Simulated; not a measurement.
# Ga, r2SCAN: a self-consistent calculation at fixed positions

Program: an electronic-structure code (development build), plane waves with its own PAW datasets. The system is an isolated atom, molecule or cluster in a periodic box.

## Input

Lengths are in Å, energies in eV and positions fractional. Keys for the starting density, mixing and convergence are left out.

```yaml
crystal:
  lattice:
    - [8.909586, 0.0, 0.0]
    - [0.0, 8.909586, 0.0]
    - [0.0, 0.0, 8.909586]
  atoms:
    - { symbol: Ga, position: [0.5, 0.5, 0.5], spin: -0.1 }
kpoints:
  mp_grid: { grid: [1, 1, 1], shift: [0.0, 0.0, 0.0] }
magnetization:
  spin_polarized: true
scf:
  occupations: { method: fermi_dirac, width: 0.0188 }
hamiltonian:
  pseudopotentials: { kind: paw }
  xc: r2scan
basis:
  ecutwfc: 500
```

## Result

- Free energy: -3787.4182 eV per cell, -3787.4182 eV per atom (its zero depends on the PAW datasets)
- Energy extrapolated to zero smearing: -3787.4182 eV per cell
- Valence electrons: 13
- k-points at the start of the run: 1 (the crystal's symmetry wasn't imposed)
- Spin: collinear
- Total spin moment of the cell: about -1.0 μB

Electrons near each atom are the smooth valence density's integral over a sphere (radii in Å: Ga 1.40). The spheres may overlap, only waves up to 11 Å⁻¹ are summed, and the values aren't ionic charges. The spin moments are the program's own, from other spheres that don't overlap.

| Atom | Electrons | Spin moment, μB |
|---|---|---|
| Ga 1 | 11.49 | -0.99 |

Long-wave Fourier components of the smooth valence density, as its integral over the cell times exp(-iG·r), in electrons:

| h k l | d, Å | Re | Im |
|---|---|---|---|
| 0 0 1 | 8.910 | -12.3 | 0.00 |
| 0 1 0 | 8.910 | -12.3 | 0.00 |
| 1 0 0 | 8.910 | -12.3 | 0.00 |
| 0 1 1 | 6.300 | 11.8 | 0.00 |
| 0 1 -1 | 6.300 | 11.5 | 0.00 |
| 1 0 1 | 6.300 | 11.5 | 0.00 |
| 1 0 -1 | 6.300 | 11.8 | 0.00 |
| 1 1 0 | 6.300 | 11.8 | 0.00 |
| 1 -1 0 | 6.300 | 11.5 | 0.00 |
| 1 1 1 | 5.144 | -11.3 | 0.00 |
| 1 1 -1 | 5.144 | -11.3 | 0.00 |
| 1 -1 1 | 5.144 | -10.8 | 0.00 |
| 1 -1 -1 | 5.144 | -11.3 | 0.00 |
| 0 0 2 | 4.455 | 10.7 | 0.00 |

This state isn't known to be the ground state.
